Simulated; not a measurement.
# S8Tl4Au2P2, r2SCAN: a self-consistent calculation at fixed positions

Program: an electronic-structure code (development build), plane waves with its own PAW datasets. The cell is a known structure type with other elements put in, at an estimated volume, with no exact symmetry. It was generated, and needn't be a real material.

## Input

Lengths are in Å, energies in eV and positions fractional. Keys for the starting density, mixing and convergence are left out.

```yaml
crystal:
  lattice:
    - [6.39408939, -0.0143834, -0.02704159]
    - [-0.01485075, 6.65293691, -0.01071322]
    - [-0.64787352, -0.01336319, 9.34511579]
  atoms:
    - { symbol: S, position: [0.863217, 0.481423, 0.232731] }
    - { symbol: S, position: [0.13001, 0.988513, 0.769622] }
    - { symbol: S, position: [0.145331, 0.538537, 0.787906] }
    - { symbol: S, position: [0.870836, 0.974544, 0.243362] }
    - { symbol: Tl, position: [0.413693, 0.212941, 0.133901] }
    - { symbol: Tl, position: [0.580186, 0.759769, 0.853587] }
    - { symbol: S, position: [0.307465, 0.237628, 0.497601] }
    - { symbol: S, position: [0.699617, 0.745622, 0.479574] }
    - { symbol: Au, position: [0.986428, 0.519244, 0.010868] }
    - { symbol: Au, position: [0.019389, 0.011821, 0.014001] }
    - { symbol: P, position: [0.256278, 0.264876, 0.743242] }
    - { symbol: P, position: [0.748209, 0.729515, 0.273725] }
    - { symbol: Tl, position: [0.78774, 0.312295, 0.549866] }
    - { symbol: Tl, position: [0.172384, 0.779017, 0.444551] }
    - { symbol: S, position: [0.59331, 0.259292, 0.818985] }
    - { symbol: S, position: [0.42777, 0.767317, 0.149655] }
kpoints:
  mp_grid: { grid: [3, 3, 2], shift: [0.0, 0.0, 0.0] }
magnetization:
  spin_polarized: false
scf:
  occupations: { method: fermi_dirac }
  lower_state_search: "off"
hamiltonian:
  pseudopotentials: { kind: paw }
  xc: r2scan
basis:
  ecutwfc: 500
```

## Result

- Free energy: -80929.7322 eV per cell, -5058.1083 eV per atom (its zero depends on the PAW datasets)
- Energy extrapolated to zero smearing: -80929.7302 eV per cell
- Valence electrons: 148
- k-points at the start of the run: 10
- Spin: not polarised

Electrons near each atom are the smooth valence density's integral over a sphere (radii in Å: S 1.32, Tl 1.40, Au 1.40, P 1.39). The spheres may overlap, only waves up to 11 Å⁻¹ are summed, and the values aren't ionic charges.

| Atom | Electrons |
|---|---|
| S 1 | 5.79 |
| S 2 | 5.46 |
| S 3 | 5.52 |
| S 4 | 5.77 |
| Tl 5 | 11.15 |
| Tl 6 | 11.15 |
| S 7 | 5.17 |
| S 8 | 5.51 |
| Au 9 | 17.89 |
| Au 10 | 17.81 |
| P 11 | 5.14 |
| P 12 | 6.21 |
| Tl 13 | 11.19 |
| Tl 14 | 11.19 |
| S 15 | 5.27 |
| S 16 | 5.26 |

Long-wave Fourier components of the smooth valence density, as the integral over the cell of the density times exp(-iG·r), in electrons:

| h k l | d, Å | Re | Im |
|---|---|---|---|
| 0 0 1 | 9.342 | 24.8 | -3.00 |
| 0 1 0 | 6.653 | 0.83 | 3.52 |
| 1 0 0 | 6.377 | 23.0 | 0.46 |
| 1 0 -1 | 5.457 | 11.4 | 1.04 |
| 0 1 -1 | 5.427 | -1.88 | 4.34 |
| 0 1 1 | 5.411 | 8.32 | -3.10 |
| 1 0 1 | 5.096 | 16.5 | -7.51 |
| 0 0 2 | 4.671 | 24.3 | -1.76 |
| 1 -1 0 | 4.614 | -0.51 | -13.5 |
| 1 1 0 | 4.593 | -3.90 | -6.30 |
| 1 -1 -1 | 4.223 | 18.1 | 4.35 |
| 1 1 -1 | 4.215 | -18.7 | -3.27 |
| 1 -1 1 | 4.056 | 0.39 | 2.20 |
| 1 1 1 | 4.035 | -7.04 | 2.22 |

This state isn't known to be the ground state.
